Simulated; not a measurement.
# Au, a composed functional: a self-consistent calculation at fixed positions

Program: an electronic-structure code (development build), plane waves with its own PAW datasets. The system is an isolated atom, molecule or cluster in a periodic box.

## Input

Lengths are in Å, energies in eV and positions fractional. Keys for the starting density, mixing and convergence are left out.

```yaml
crystal:
  lattice:
    - [9.634592, 0.0, 0.0]
    - [0.0, 9.417727, 0.0]
    - [0.0, 0.0, 9.780377]
  atoms:
    - { symbol: Au, position: [0.5, 0.5, 0.5], spin: 1.0 }
kpoints:
  mp_grid: { grid: [1, 1, 1], shift: [0.0, 0.0, 0.0] }
magnetization:
  spin_polarized: true
scf:
  occupations: { method: fermi_dirac }
hamiltonian:
  pseudopotentials: { kind: paw }
  xc:
    exchange: { pbe: { weight: 1.0, kappa: 0.92, mu: 0.2008 } }
    correlation: lda
basis:
  ecutwfc: 420
```

## Result

- Free energy: -13213.3514 eV per cell, -13213.3514 eV per atom (its zero depends on the PAW datasets)
- Energy extrapolated to zero smearing: -13213.3105 eV per cell
- Valence electrons: 19
- k-points at the start of the run: 1
- Spin: collinear
- Total spin moment of the cell: about 0.7 μB

Electrons near each atom are the smooth valence density's integral over a sphere (radii in Å: Au 1.40). The spheres may overlap, only waves up to 11 Å⁻¹ are summed, and the values aren't ionic charges. The spin moments are the program's own, from other spheres that don't overlap.

| Atom | Electrons | Spin moment, μB |
|---|---|---|
| Au 1 | 17.54 | 0.72 |

Long-wave Fourier components of the smooth valence density, as its integral over the cell times exp(-iG·r), in electrons:

| h k l | d, Å | Re | Im |
|---|---|---|---|
| 0 0 1 | 9.780 | -18.1 | 0.00 |
| 1 0 0 | 9.635 | -18.0 | 0.00 |
| 0 1 0 | 9.418 | -18.0 | 0.00 |
| 1 0 1 | 6.864 | 17.2 | 0.00 |
| 1 0 -1 | 6.864 | 17.2 | 0.00 |
| 0 1 1 | 6.784 | 17.1 | 0.00 |
| 0 1 -1 | 6.784 | 17.1 | 0.00 |
| 1 1 0 | 6.735 | 17.1 | 0.00 |
| 1 -1 0 | 6.735 | 17.1 | 0.00 |
| 1 1 1 | 5.547 | -16.3 | 0.00 |
| 1 1 -1 | 5.547 | -16.3 | 0.00 |
| 1 -1 1 | 5.547 | -16.3 | 0.00 |
| 1 -1 -1 | 5.547 | -16.3 | 0.00 |
| 0 0 2 | 4.890 | 15.6 | 0.00 |

This state isn't known to be the ground state.
